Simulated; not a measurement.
# Li4Ge2O6, r2SCAN: a self-consistent calculation at fixed positions

Program: an electronic-structure code (development build), plane waves with its own PAW datasets. The cell is a known structure type with other elements put in, at an estimated volume. It was generated, and needn't be a real material.

## Input

Lengths are in Å, energies in eV and positions fractional. Keys for the starting density, mixing and convergence are left out.

```yaml
crystal:
  lattice:
    - [0.0, 5.534201, 0.0]
    - [4.810167, -2.767101, 0.0]
    - [0.0, 0.0, -4.761011]
  atoms:
    - { symbol: Li, position: [0.5186, 0.3474, 0.0024] }
    - { symbol: Li, position: [0.4814, 0.6526, 0.5024] }
    - { symbol: Li, position: [0.1712, 0.6526, 0.0024] }
    - { symbol: Li, position: [0.8288, 0.3474, 0.5024] }
    - { symbol: Ge, position: [0.1703, 0.0, 0.5088] }
    - { symbol: Ge, position: [0.8297, 0.0, 0.0088] }
    - { symbol: O, position: [0.4523, 0.2892, 0.5892] }
    - { symbol: O, position: [0.5477, 0.7108, 0.0892] }
    - { symbol: O, position: [0.1631, 0.7108, 0.5892] }
    - { symbol: O, position: [0.8369, 0.2892, 0.0892] }
    - { symbol: O, position: [0.1143, 0.0, 0.1539] }
    - { symbol: O, position: [0.8857, 0.0, 0.6539] }
kpoints:
  mp_grid: { grid: [4, 4, 4], shift: [0.0, 0.5, 0.5] }
magnetization:
  spin_polarized: false
scf:
  occupations: { method: fermi_dirac, width: 0.0201 }
  lower_state_search: "off"
hamiltonian:
  pseudopotentials: { kind: paw }
  xc: r2scan
basis:
  ecutwfc: 500
```

## Result

- Free energy: -12846.5882 eV per cell, -1070.5490 eV per atom (its zero depends on the PAW datasets)
- Energy extrapolated to zero smearing: -12846.5882 eV per cell
- Valence electrons: 76
- k-points at the start of the run: 12
- Spin: not polarised

Electrons near each atom are the smooth valence density's integral over a sphere (radii in Å: Li 1.40, Ge 1.40, O 0.95). The spheres may overlap, only waves up to 11 Å⁻¹ are summed, and the values aren't ionic charges.

| Atom | Electrons |
|---|---|
| Li 1 | 3.31 |
| Li 2 | 3.31 |
| Li 3 | 3.31 |
| Li 4 | 3.31 |
| Ge 5 | 16.20 |
| Ge 6 | 16.20 |
| O 7 | 5.90 |
| O 8 | 5.90 |
| O 9 | 5.90 |
| O 10 | 5.90 |
| O 11 | 5.97 |
| O 12 | 5.97 |

Long-wave Fourier components of the smooth valence density, as its integral over the cell times exp(-iG·r), in electrons:

| h k l | d, Å | Re | Im |
|---|---|---|---|
| 0 1 0 | 4.810 | 23.2 | 0.00 |
| 1 0 0 | 4.797 | 12.0 | 0.00 |
| 1 -1 0 | 4.797 | 12.0 | 0.00 |
| 1 0 1 | 3.379 | 1.72 | 20.6 |
| 1 0 -1 | 3.379 | -1.72 | 20.6 |
| 1 -1 1 | 3.379 | 1.72 | 20.6 |
| 1 -1 -1 | 3.379 | -1.72 | 20.6 |
| 1 1 0 | 2.775 | 25.0 | 0.00 |
| 1 -2 0 | 2.775 | 25.0 | 0.00 |
| 2 -1 0 | 2.767 | -24.4 | 0.00 |
| 0 2 0 | 2.405 | 8.37 | 0.00 |
| 2 0 0 | 2.398 | -3.68 | 0.00 |
| 2 -2 0 | 2.398 | -3.68 | 0.00 |
| 1 1 1 | 2.397 | -10.2 | 6.08 |

This state isn't known to be the ground state.
